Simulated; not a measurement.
# Sr4H4I4, BLYP: a self-consistent calculation at fixed positions

Program: an electronic-structure code (development build), plane waves with its own PAW datasets. The cell is a slab in vacuum. It was generated, and needn't be a real material.

## Input

Lengths are in Å, energies in eV and positions fractional. Keys for the starting density, mixing and convergence are left out.

```yaml
crystal:
  lattice:
    - [9.335639, 0.0, 0.0]
    - [0.332879, -4.545728, 0.0]
    - [0.0, 0.0, 24.06796339]
  atoms:
    - { symbol: Sr, position: [0.062551, 0.973467, 0.43436114] }
    - { symbol: Sr, position: [0.834207, 0.952316, 0.59787637] }
    - { symbol: Sr, position: [0.637098, 0.475928, 0.45094092] }
    - { symbol: Sr, position: [0.41121, 0.435892, 0.61548408] }
    - { symbol: H, position: [0.784365, 0.96417, 0.48698025] }
    - { symbol: H, position: [0.552086, 0.939631, 0.64683343] }
    - { symbol: H, position: [0.917804, 0.491443, 0.40236015] }
    - { symbol: H, position: [0.672611, 0.442768, 0.5648792] }
    - { symbol: I, position: [0.678277, 0.996337, 0.35316657] }
    - { symbol: I, position: [0.442819, 0.988443, 0.51798013] }
    - { symbol: I, position: [0.260967, 0.4796, 0.37136803] }
    - { symbol: I, position: [0.017017, 0.44241, 0.53195052] }
kpoints:
  mp_grid: { grid: [2, 4, 1], shift: [0.5, 0.0, 0.0] }
magnetization:
  spin_polarized: false
scf:
  occupations: { method: fermi_dirac, width: 0.0766 }
  lower_state_search: "off"
hamiltonian:
  pseudopotentials: { kind: paw }
  xc: blyp
efield:
  axis: 3
  dipole_correction: true
basis:
  ecutwfc: 420
```

## Result

- Free energy: -44422.3992 eV per cell, -3701.8666 eV per atom (its zero depends on the PAW datasets)
- Energy extrapolated to zero smearing: -44422.3641 eV per cell
- Valence electrons: 112
- k-points at the start of the run: 4
- Spin: not polarised

Electrons near each atom are the smooth valence density's integral over a sphere (radii in Å: Sr 1.40, H 0.66, I 1.40). The spheres may overlap, only waves up to 11 Å⁻¹ are summed, and the values aren't ionic charges.

| Atom | Electrons |
|---|---|
| Sr 1 | 7.96 |
| Sr 2 | 7.94 |
| Sr 3 | 7.97 |
| Sr 4 | 7.94 |
| H 5 | 0.62 |
| H 6 | 0.60 |
| H 7 | 0.58 |
| H 8 | 0.62 |
| I 9 | 15.08 |
| I 10 | 15.19 |
| I 11 | 15.11 |
| I 12 | 15.18 |

Long-wave Fourier components of the smooth valence density, as the integral over the cell of the density times exp(-iG·r), in electrons:

| h k l | d, Å | Re | Im |
|---|---|---|---|
| 0 0 1 | 24.068 | -92.1 | -14.7 |
| 0 0 2 | 12.034 | 45.7 | 15.8 |
| 1 0 0 | 9.311 | -8.23 | 0.29 |
| 1 0 1 | 8.684 | 4.36 | 3.35 |
| 1 0 -1 | 8.684 | 4.34 | -1.35 |
| 0 0 3 | 8.023 | -2.23 | -1.45 |
| 1 0 2 | 7.364 | 5.39 | -5.74 |
| 1 0 -2 | 7.364 | 2.12 | -0.74 |
| 1 0 3 | 6.078 | -12.3 | 4.12 |
| 1 0 -3 | 6.078 | -4.95 | 2.89 |
| 0 0 4 | 6.017 | -16.1 | -17.4 |
| 1 0 4 | 5.054 | 8.31 | -0.25 |
| 1 0 -4 | 5.054 | 2.73 | -2.07 |
| 0 0 5 | 4.814 | 7.86 | 27.0 |

This state isn't known to be the ground state.
